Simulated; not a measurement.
# CoP, r2SCAN +U: a self-consistent calculation at fixed positions

Program: an electronic-structure code (development build), plane waves with its own PAW datasets. The cell is a known structure type with other elements put in, at an estimated volume. It was generated, and needn't be a real material.

## Input

Lengths are in Å, energies in eV and positions fractional. Keys for the starting density, mixing and convergence are left out.

```yaml
crystal:
  lattice:
    - [0.0, 2.45265924, 2.45265924]
    - [2.45265924, 0.0, 2.45265924]
    - [2.45265924, 2.45265924, 0.0]
  atoms:
    - { symbol: Co, position: [0.0, 0.0, 0.0], spin: 4.0 }
    - { symbol: P, position: [0.5, 0.5, 0.5] }
kpoints:
  mp_grid: { grid: [6, 6, 6], shift: [0.0, 0.0, 0.0] }
magnetization:
  spin_polarized: true
scf:
  occupations: { method: fermi_dirac }
hamiltonian:
  pseudopotentials: { kind: paw }
  xc: r2scan
  hubbard:
    projectors: all-electron-ortho-atomic
    sites: [{ species: Co, l: d, u_eff: 3.23 }]
basis:
  ecutwfc: 500
```

## Result

- Free energy: -5888.9585 eV per cell, -2944.4792 eV per atom (its zero depends on the PAW datasets)
- Energy extrapolated to zero smearing: -5888.9472 eV per cell
- Valence electrons: 22
- k-points at the start of the run: 112 (the crystal's symmetry wasn't imposed)
- Spin: collinear
- Total spin moment of the cell: about 2.0 μB

Electrons near each atom are the smooth valence density's integral over a sphere (radii in Å: Co 1.39, P 1.39). The spheres may overlap, only waves up to 11 Å⁻¹ are summed, and the values aren't ionic charges. The spin moments are the program's own, from other spheres that don't overlap.

| Atom | Electrons | Spin moment, μB |
|---|---|---|
| Co 1 | 16.45 | 2.23 |
| P 2 | 4.74 | -0.18 |

Eigenvalues of the Hubbard occupation matrices (spin up; spin down):

- Co 1 3d: 0.94 0.94 0.99 0.99 0.99; 0.06 0.30 0.30 0.98 0.98

Long-wave Fourier components of the smooth valence density, as its integral over the cell times exp(-iG·r), in electrons:

| h k l | d, Å | Re | Im |
|---|---|---|---|
| 0 1 0 | 2.832 | 10.6 | 0.00 |
| 1 0 0 | 2.832 | 10.6 | 0.00 |
| 1 1 1 | 2.832 | 10.6 | 0.00 |
| 0 0 1 | 2.832 | 10.6 | 0.00 |
| 0 1 1 | 2.453 | 12.1 | 0.00 |
| 1 0 1 | 2.453 | 12.1 | 0.00 |
| 1 1 0 | 2.453 | 12.1 | 0.00 |
| 0 1 -1 | 1.734 | 8.42 | 0.00 |
| 1 0 -1 | 1.734 | 8.30 | 0.00 |
| 1 1 2 | 1.734 | 8.30 | 0.00 |
| 1 2 1 | 1.734 | 8.42 | 0.00 |
| 1 -1 0 | 1.734 | 8.42 | 0.00 |
| 2 1 1 | 1.734 | 8.30 | 0.00 |
| 0 2 1 | 1.479 | 7.23 | 0.00 |

A later search on this cell and these settings reached a state 1.0 meV per atom lower, so the state above isn't the ground state.
